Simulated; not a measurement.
# Ga2SiMn3Ho3, PBEsol: a self-consistent calculation at fixed positions

Program: an electronic-structure code (development build), plane waves with its own PAW datasets. The cell is strained, with displaced atoms. It was generated, and needn't be a real material.

## Input

Lengths are in Å, energies in eV and positions fractional. Keys for the starting density, mixing and convergence are left out.

```yaml
crystal:
  lattice:
    - [3.329615, 5.928291, -0.200049]
    - [-3.450546, 5.998111, -0.237466]
    - [0.022841, -0.154201, 4.294025]
  atoms:
    - { symbol: Ga, position: [0.320351, 0.347508, 0.015393] }
    - { symbol: Ga, position: [0.667015, 0.653562, 0.992071] }
    - { symbol: Si, position: [0.984818, 0.011496, 0.497752] }
    - { symbol: Mn, position: [0.255041, 0.762217, 0.024733] }
    - { symbol: Mn, position: [0.756986, 0.013729, 0.985094] }
    - { symbol: Mn, position: [0.98683, 0.234019, 0.989885] }
    - { symbol: Ho, position: [0.553282, 0.442425, 0.498444] }
    - { symbol: Ho, position: [0.434394, 0.986969, 0.511321] }
    - { symbol: Ho, position: [0.001051, 0.57136, 0.510582] }
kpoints:
  mp_grid: { grid: [3, 3, 4], shift: [0.5, 0.0, 0.5] }
magnetization:
  spin_polarized: false
scf:
  occupations: { method: cold, width: 0.0414 }
  lower_state_search: "off"
hamiltonian:
  pseudopotentials: { kind: paw }
  xc: pbesol
basis:
  ecutwfc: 420
```

## Result

- Free energy: -53329.7927 eV per cell, -5925.5325 eV per atom (its zero depends on the PAW datasets)
- Energy extrapolated to zero smearing: -53329.7984 eV per cell
- Valence electrons: 138
- k-points at the start of the run: 18
- Spin: not polarised

Electrons near each atom are the smooth valence density's integral over a sphere (radii in Å: Ga 1.40, Si 1.40, Mn 1.40, Ho 1.40). The spheres may overlap, only waves up to 11 Å⁻¹ are summed, and the values aren't ionic charges.

| Atom | Electrons |
|---|---|
| Ga 1 | 12.21 |
| Ga 2 | 12.27 |
| Si 3 | 3.27 |
| Mn 4 | 14.35 |
| Mn 5 | 14.29 |
| Mn 6 | 14.34 |
| Ho 7 | 19.06 |
| Ho 8 | 19.00 |
| Ho 9 | 19.00 |

Long-wave Fourier components of the smooth valence density, as its integral over the cell times exp(-iG·r), in electrons:

| h k l | d, Å | Re | Im |
|---|---|---|---|
| 1 1 0 | 5.951 | -4.49 | -1.83 |
| 0 1 0 | 5.941 | -10.0 | 1.67 |
| 1 0 0 | 5.841 | -10.1 | -0.48 |
| 0 0 1 | 4.285 | 6.71 | 1.61 |
| 1 1 -1 | 3.603 | 14.9 | 1.83 |
| 0 1 -1 | 3.552 | 12.2 | -4.86 |
| 1 0 -1 | 3.501 | 17.3 | 0.56 |
| 1 2 0 | 3.454 | -2.40 | -5.87 |
| 1 0 1 | 3.411 | 9.79 | 2.80 |
| 0 1 1 | 3.404 | 13.6 | -1.69 |
| 2 1 0 | 3.395 | -6.95 | 4.34 |
| 1 -1 0 | 3.389 | -6.69 | 2.45 |
| 1 1 1 | 3.364 | 16.2 | -4.57 |
| 2 2 0 | 2.975 | 10.3 | -2.64 |

This state isn't known to be the ground state.
